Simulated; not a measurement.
# Al2HgSe4, B3LYP: a self-consistent calculation at fixed positions

Program: an electronic-structure code (development build), plane waves with its own PAW datasets. The cell is a known structure type with other elements put in, then strained and with its atoms displaced. It was generated, and needn't be a real material.

## Input

Lengths are in Å, energies in eV and positions fractional. Keys for the starting density, mixing and convergence are left out.

```yaml
crystal:
  lattice:
    - [-0.019601, 5.718015, 0.011907]
    - [5.720307, -0.019601, 0.011423]
    - [2.839675, 2.838076, -5.337344]
  atoms:
    - { symbol: Al, position: [0.484562, 0.482897, 0.016718] }
    - { symbol: Hg, position: [0.026736, 0.011405, 0.976341] }
    - { symbol: Al, position: [0.770786, 0.236697, 0.491083] }
    - { symbol: Se, position: [0.393636, 0.402389, 0.735182] }
    - { symbol: Se, position: [0.5859, 0.121957, 0.269144] }
    - { symbol: Se, position: [0.871021, 0.84703, 0.731075] }
    - { symbol: Se, position: [0.133314, 0.589328, 0.292962] }
kpoints:
  mp_grid: { grid: [2, 2, 2], shift: [0, 0, 0] }
magnetization:
  spin_polarized: false
scf:
  occupations: { method: fermi_dirac }
hamiltonian:
  pseudopotentials: { kind: paw }
  xc: b3lyp
basis:
  ecutwfc: 420
```

## Result

The hybrid ran on the mesh above. Its free energy and density were then corrected to a 4×4×4 mesh, by adding the change that a BLYP run showed between the two meshes.

- Free energy: -36833.1713 eV per cell, -5261.8816 eV per atom (its zero depends on the PAW datasets)
- Valence electrons: 90
- k-points at the start of the run: 8
- Spin: not polarised

Electrons near each atom are the smooth valence density's integral over a sphere (radii in Å: Al 1.40, Hg 1.40, Se 1.40). The spheres may overlap, only waves up to 11 Å⁻¹ are summed, and the values aren't ionic charges.

| Atom | Electrons |
|---|---|
| Al 1 | 2.37 |
| Hg 2 | 18.65 |
| Al 3 | 2.20 |
| Se 4 | 15.23 |
| Se 5 | 15.21 |
| Se 6 | 15.20 |
| Se 7 | 15.20 |

Long-wave Fourier components of the smooth valence density, as its integral over the cell times exp(-iG·r), in electrons:

| h k l | d, Å | Re | Im |
|---|---|---|---|
| 0 0 1 | 5.349 | 8.36 | 2.68 |
| 0 1 0 | 5.053 | 10.0 | -1.74 |
| 1 0 0 | 5.052 | 11.1 | -3.13 |
| 0 1 1 | 5.036 | 11.1 | -0.63 |
| 1 0 1 | 5.034 | 9.51 | 1.22 |
| 1 -1 0 | 4.058 | 15.7 | -1.84 |
| 1 1 1 | 4.030 | 15.7 | -2.20 |
| 1 -1 -1 | 3.233 | 14.4 | -48.1 |
| 1 -1 1 | 3.233 | 17.9 | 44.5 |
| 1 1 0 | 3.228 | 10.1 | 41.6 |
| 1 1 2 | 3.210 | 14.2 | -43.0 |
| 0 1 -1 | 3.032 | 18.1 | -2.08 |
| 1 0 -1 | 3.031 | 13.9 | -4.39 |
| 0 1 2 | 3.021 | 14.7 | -0.37 |

This state isn't known to be the ground state.
